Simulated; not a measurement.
# Cu2Ca3Zn2P4, PBEsol +U: a self-consistent calculation at fixed positions

Program: an electronic-structure code (development build), plane waves with its own PAW datasets. The cell is strained, with displaced atoms. It was generated, and needn't be a real material.

## Input

Lengths are in Å, energies in eV and positions fractional. Keys for the starting density, mixing and convergence are left out.

```yaml
crystal:
  lattice:
    - [4.122815, 0.000263, -0.002295]
    - [-2.06118, 3.538908, 0.026407]
    - [-0.008307, 0.105592, 14.999464]
  atoms:
    - { symbol: Cu, position: [0.412702, 0.744897, 0.13768] }
    - { symbol: Cu, position: [0.583852, 0.243777, 0.853866] }
    - { symbol: Ca, position: [0.98313, 0.952163, 0.989896] }
    - { symbol: Zn, position: [0.355016, 0.728504, 0.54612] }
    - { symbol: Zn, position: [0.66589, 0.359642, 0.420053] }
    - { symbol: P, position: [0.232765, 0.597563, 0.890574] }
    - { symbol: P, position: [0.647823, 0.274869, 0.129214] }
    - { symbol: Ca, position: [0.990171, 0.033279, 0.281233] }
    - { symbol: Ca, position: [0.998321, 0.973357, 0.729694] }
    - { symbol: P, position: [0.344988, 0.678169, 0.359029] }
    - { symbol: P, position: [0.637716, 0.352561, 0.62335] }
kpoints:
  mp_grid: { grid: [5, 5, 2], shift: [0.0, 0.5, 0.0] }
magnetization:
  spin_polarized: false
scf:
  occupations: { method: fermi_dirac, width: 0.084 }
  lower_state_search: "off"
hamiltonian:
  pseudopotentials: { kind: paw }
  xc: pbesol
  hubbard:
    projectors: all-electron-ortho-atomic
    sites: [{ species: Cu, l: d, u_eff: 3.92 }]
basis:
  ecutwfc: 420
```

## Result

- Free energy: -28085.2519 eV per cell, -2553.2047 eV per atom (its zero depends on the PAW datasets)
- Energy extrapolated to zero smearing: -28085.2364 eV per cell
- Valence electrons: 112
- k-points at the start of the run: 26
- Spin: not polarised

Electrons near each atom are the smooth valence density's integral over a sphere (radii in Å: Cu 1.40, Ca 1.40, Zn 1.40, P 1.39). The spheres may overlap, only waves up to 11 Å⁻¹ are summed, and the values aren't ionic charges.

| Atom | Electrons |
|---|---|
| Cu 1 | 18.96 |
| Cu 2 | 18.64 |
| Ca 3 | 8.55 |
| Zn 4 | 11.05 |
| Zn 5 | 11.16 |
| P 6 | 4.58 |
| P 7 | 5.05 |
| Ca 8 | 8.63 |
| Ca 9 | 8.49 |
| P 10 | 4.59 |
| P 11 | 4.41 |

Eigenvalues of the Hubbard occupation matrices (for one spin):

- Cu 1 3d: 0.96 0.97 0.98 0.99 0.99
- Cu 2 3d: 0.98 0.98 0.99 0.99 0.99

Long-wave Fourier components of the smooth valence density, as its integral over the cell times exp(-iG·r), in electrons:

| h k l | d, Å | Re | Im |
|---|---|---|---|
| 0 0 1 | 14.998 | 9.11 | -1.76 |
| 0 0 2 | 7.499 | -0.39 | 4.93 |
| 0 0 3 | 4.999 | -21.9 | -2.23 |
| 0 0 4 | 3.750 | -22.4 | -2.86 |
| 1 0 0 | 3.563 | -22.1 | 0.86 |
| 1 -1 0 | 3.562 | -12.1 | -2.38 |
| 0 1 0 | 3.539 | 6.80 | 2.82 |
| 1 -1 -1 | 3.472 | -16.6 | 0.87 |
| 1 0 1 | 3.471 | -8.08 | 1.19 |
| 1 0 -1 | 3.461 | 4.07 | -2.16 |
| 1 -1 1 | 3.459 | 19.9 | 1.46 |
| 0 1 1 | 3.455 | 26.2 | 2.15 |
| 0 1 -1 | 3.433 | -5.93 | -2.94 |
| 1 -1 -2 | 3.228 | -36.5 | -0.97 |

This state isn't known to be the ground state.
